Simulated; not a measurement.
# Fe2S8In4, r2SCAN +U: a self-consistent calculation at fixed positions

Program: an electronic-structure code (development build), plane waves with its own PAW datasets. The cell is a crystal's, with a point defect. It was generated, and needn't be a real material.

## Input

Lengths are in Å, energies in eV and positions fractional. Keys for the starting density, mixing and convergence are left out.

```yaml
crystal:
  lattice:
    - [-0.01065, 5.291644, 5.192229]
    - [5.308683, -0.020633, 5.202213]
    - [5.328788, 5.321732, -0.040738]
  atoms:
    - { symbol: Fe, position: [0.004391, 0.951076, 0.017058] }
    - { symbol: S, position: [0.233883, 0.245791, 0.257252] }
    - { symbol: In, position: [0.600799, 0.631337, 0.664596] }
    - { symbol: In, position: [0.165048, 0.58857, 0.66484] }
    - { symbol: In, position: [0.632007, 0.602333, 0.125986] }
    - { symbol: In, position: [0.612125, 0.124777, 0.638215] }
    - { symbol: S, position: [0.395661, 0.402766, 0.380166] }
    - { symbol: S, position: [0.382063, 0.857096, 0.872036] }
    - { symbol: S, position: [0.395817, 0.367615, 0.821387] }
    - { symbol: Fe, position: [0.814574, 0.405595, 0.927146] }
    - { symbol: S, position: [0.830059, 0.409133, 0.38258] }
    - { symbol: S, position: [0.82075, 0.867641, 0.915635] }
    - { symbol: S, position: [0.351015, 0.858057, 0.407241] }
    - { symbol: S, position: [0.861554, 0.838611, 0.401971] }
kpoints:
  mp_grid: { grid: [3, 3, 3], shift: [0.0, 0.0, 0.0] }
magnetization:
  spin_polarized: false
scf:
  occupations: { method: gaussian, width: 0.0303 }
  lower_state_search: "off"
hamiltonian:
  pseudopotentials: { kind: paw }
  xc: r2scan
  hubbard:
    projectors: all-electron-ortho-atomic
    sites: [{ species: Fe, l: d, u_eff: 3.11 }]
basis:
  ecutwfc: 500
```

## Result

- Free energy: -38653.5237 eV per cell, -2760.9660 eV per atom (its zero depends on the PAW datasets)
- Energy extrapolated to zero smearing: -38653.5227 eV per cell
- Valence electrons: 132
- k-points at the start of the run: 14
- Spin: not polarised

Electrons near each atom are the smooth valence density's integral over a sphere (radii in Å: Fe 1.40, S 1.32, In 1.40). The spheres may overlap, only waves up to 11 Å⁻¹ are summed, and the values aren't ionic charges.

| Atom | Electrons |
|---|---|
| Fe 1 | 15.34 |
| S 2 | 5.02 |
| In 3 | 11.70 |
| In 4 | 11.81 |
| In 5 | 12.08 |
| In 6 | 11.56 |
| S 7 | 5.47 |
| S 8 | 5.54 |
| S 9 | 5.80 |
| Fe 10 | 15.75 |
| S 11 | 5.33 |
| S 12 | 5.47 |
| S 13 | 5.33 |
| S 14 | 5.35 |

Eigenvalues of the Hubbard occupation matrices (for one spin):

- Fe 1 3d: 0.15 0.21 0.96 0.98 0.98
- Fe 10 3d: 0.01 0.71 0.92 0.94 0.94

Long-wave Fourier components of the smooth valence density, as the integral over the cell of the density times exp(-iG·r), in electrons:

| h k l | d, Å | Re | Im |
|---|---|---|---|
| 0 0 1 | 6.138 | 11.0 | 17.8 |
| 0 1 0 | 6.107 | -15.5 | 10.6 |
| 1 0 0 | 6.092 | -5.07 | 19.8 |
| 1 1 1 | 6.075 | 1.50 | -17.8 |
| 0 1 1 | 5.324 | 2.46 | -4.51 |
| 1 0 1 | 5.317 | 15.3 | 6.38 |
| 1 1 0 | 5.217 | 13.6 | -6.57 |
| 1 1 2 | 3.765 | 23.9 | -7.82 |
| 1 -1 0 | 3.759 | 9.28 | -8.78 |
| 0 1 -1 | 3.742 | 4.94 | 6.54 |
| 1 0 -1 | 3.737 | 21.0 | 17.7 |
| 1 2 1 | 3.716 | 5.97 | 16.7 |
| 2 1 1 | 3.706 | 26.5 | 11.6 |
| 0 1 2 | 3.214 | 23.5 | 3.70 |

This state isn't known to be the ground state. Spin polarisation was switched off, and a magnetic state may lie much lower.
